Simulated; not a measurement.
# Pr3Mg3Pt3, PBE: a self-consistent calculation at fixed positions

Program: an electronic-structure code (development build), plane waves with its own PAW datasets. The cell is strained, with displaced atoms. It was generated, and needn't be a real material.

## Input

Lengths are in Å, energies in eV and positions fractional. Keys for the starting density, mixing and convergence are left out.

```yaml
crystal:
  lattice:
    - [7.557449, 0.022023, 0.012521]
    - [-3.759652, 6.519126, 0.001786]
    - [0.006868, 0.005097, 4.125925]
  atoms:
    - { symbol: Pr, position: [0.615408, 0.061834, 0.999604] }
    - { symbol: Pr, position: [0.40821, 0.444465, 0.977568] }
    - { symbol: Pr, position: [0.021228, 0.57453, 0.993864] }
    - { symbol: Mg, position: [0.298214, 0.984143, 0.521111] }
    - { symbol: Mg, position: [0.718328, 0.729832, 0.496551] }
    - { symbol: Mg, position: [0.961933, 0.215365, 0.548037] }
    - { symbol: Pt, position: [0.941648, 0.97054, 0.902302] }
    - { symbol: Pt, position: [0.664662, 0.376577, 0.55832] }
    - { symbol: Pt, position: [0.294439, 0.639545, 0.492138] }
kpoints:
  mp_grid: { grid: [3, 3, 4], shift: [0.5, 0.5, 0.0] }
magnetization:
  spin_polarized: true
scf:
  occupations: { method: gaussian, width: 0.0146 }
hamiltonian:
  pseudopotentials: { kind: paw }
  xc: pbe
basis:
  ecutwfc: 420
```

## Result

- Free energy: -64148.8673 eV per cell, -7127.6519 eV per atom (its zero depends on the PAW datasets)
- Energy extrapolated to zero smearing: -64148.8664 eV per cell
- Valence electrons: 123
- k-points at the start of the run: 19
- Spin: collinear
- Total spin moment of the cell: about 7.4 μB

Electrons near each atom are the smooth valence density's integral over a sphere (radii in Å: Pr 1.40, Mg 1.40, Pt 1.40). The spheres may overlap, only waves up to 11 Å⁻¹ are summed, and the values aren't ionic charges. The spin moments are the program's own, from other spheres that don't overlap.

| Atom | Electrons | Spin moment, μB |
|---|---|---|
| Pr 1 | 10.57 | 2.18 |
| Pr 2 | 10.54 | 2.13 |
| Pr 3 | 10.57 | 2.09 |
| Mg 4 | 9.07 | 0.02 |
| Mg 5 | 9.32 | 0.01 |
| Mg 6 | 9.35 | 0.01 |
| Pt 7 | 17.04 | -0.01 |
| Pt 8 | 17.09 | -0.04 |
| Pt 9 | 17.14 | -0.04 |

Long-wave Fourier components of the smooth valence density, as its integral over the cell times exp(-iG·r), in electrons:

| h k l | d, Å | Re | Im |
|---|---|---|---|
| 1 0 0 | 6.558 | 0.41 | 6.42 |
| 0 1 0 | 6.530 | -5.74 | 2.25 |
| 1 -1 0 | 6.525 | -1.39 | 4.40 |
| 0 0 1 | 4.126 | -15.1 | 17.1 |
| 1 1 0 | 3.782 | 25.1 | 8.38 |
| 2 -1 0 | 3.779 | 17.1 | 21.7 |
| 1 -2 0 | 3.763 | 15.5 | -1.71 |
| 1 0 1 | 3.499 | 5.52 | 9.52 |
| 0 1 1 | 3.492 | 16.6 | 2.07 |
| 1 -1 1 | 3.490 | 10.9 | 9.90 |
| 1 0 -1 | 3.486 | 17.3 | -2.43 |
| 1 -1 -1 | 3.485 | 6.78 | -2.89 |
| 0 1 -1 | 3.484 | 7.12 | -7.22 |
| 2 0 0 | 3.279 | -3.77 | 6.37 |

This state isn't known to be the ground state. An open f shell has many self-consistent states, and a run often ends in a higher one.
